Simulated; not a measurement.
# HfCo2Sn, PBE: a self-consistent calculation at fixed positions

Program: an electronic-structure code (development build), plane waves with its own PAW datasets. The cell matches entry 1540771 of the Crystallography Open Database, at 0.994 times its volume per atom.

## Input

Lengths are in Å, energies in eV and positions fractional. Keys for the starting density, mixing and convergence are left out.

```yaml
crystal:
  lattice:
    - [0.0, 3.102715, 3.102715]
    - [3.102715, 0.0, 3.102715]
    - [3.102715, 3.102715, 0.0]
  atoms:
    - { symbol: Hf, position: [0.0, 0.0, 0.0] }
    - { symbol: Co, position: [0.25, 0.25, 0.25] }
    - { symbol: Co, position: [0.75, 0.75, 0.75] }
    - { symbol: Sn, position: [0.5, 0.5, 0.5] }
kpoints:
  mp_grid: { grid: [5, 5, 5], shift: [0.0, 0.0, 0.0] }
magnetization:
  spin_polarized: false
scf:
  occupations: { method: fermi_dirac }
  lower_state_search: "off"
hamiltonian:
  pseudopotentials: { kind: paw }
  xc: pbe
basis:
  ecutwfc: 420
```

## Result

- Free energy: -31999.2274 eV per cell, -7999.8069 eV per atom (its zero depends on the PAW datasets)
- Energy extrapolated to zero smearing: -31999.1514 eV per cell
- Valence electrons: 74
- k-points at the start of the run: 10
- Spin: not polarised

Electrons near each atom are the smooth valence density's integral over a sphere (radii in Å: Hf 1.40, Co 1.39, Sn 1.40). The spheres may overlap, only waves up to 11 Å⁻¹ are summed, and the values aren't ionic charges.

| Atom | Electrons |
|---|---|
| Hf 1 | 24.08 |
| Co 2 | 16.93 |
| Co 3 | 16.93 |
| Sn 4 | 12.47 |

Long-wave Fourier components of the smooth valence density, as its integral over the cell times exp(-iG·r), in electrons:

| h k l | d, Å | Re | Im |
|---|---|---|---|
| 0 0 1 | 3.583 | 9.94 | 0.00 |
| 0 1 0 | 3.583 | 9.94 | 0.00 |
| 1 0 0 | 3.583 | 9.94 | 0.00 |
| 1 1 1 | 3.583 | 9.94 | 0.00 |
| 0 1 1 | 3.103 | 0.42 | 0.00 |
| 1 0 1 | 3.103 | 0.42 | 0.00 |
| 1 1 0 | 3.103 | 0.42 | 0.00 |
| 0 1 -1 | 2.194 | 39.9 | 0.00 |
| 1 0 -1 | 2.194 | 39.9 | 0.00 |
| 1 1 2 | 2.194 | 39.9 | 0.00 |
| 1 -1 0 | 2.194 | 39.9 | 0.00 |
| 1 2 1 | 2.194 | 39.9 | 0.00 |
| 2 1 1 | 2.194 | 39.9 | 0.00 |
| 0 1 2 | 1.871 | 6.40 | 0.00 |

This state isn't known to be the ground state.
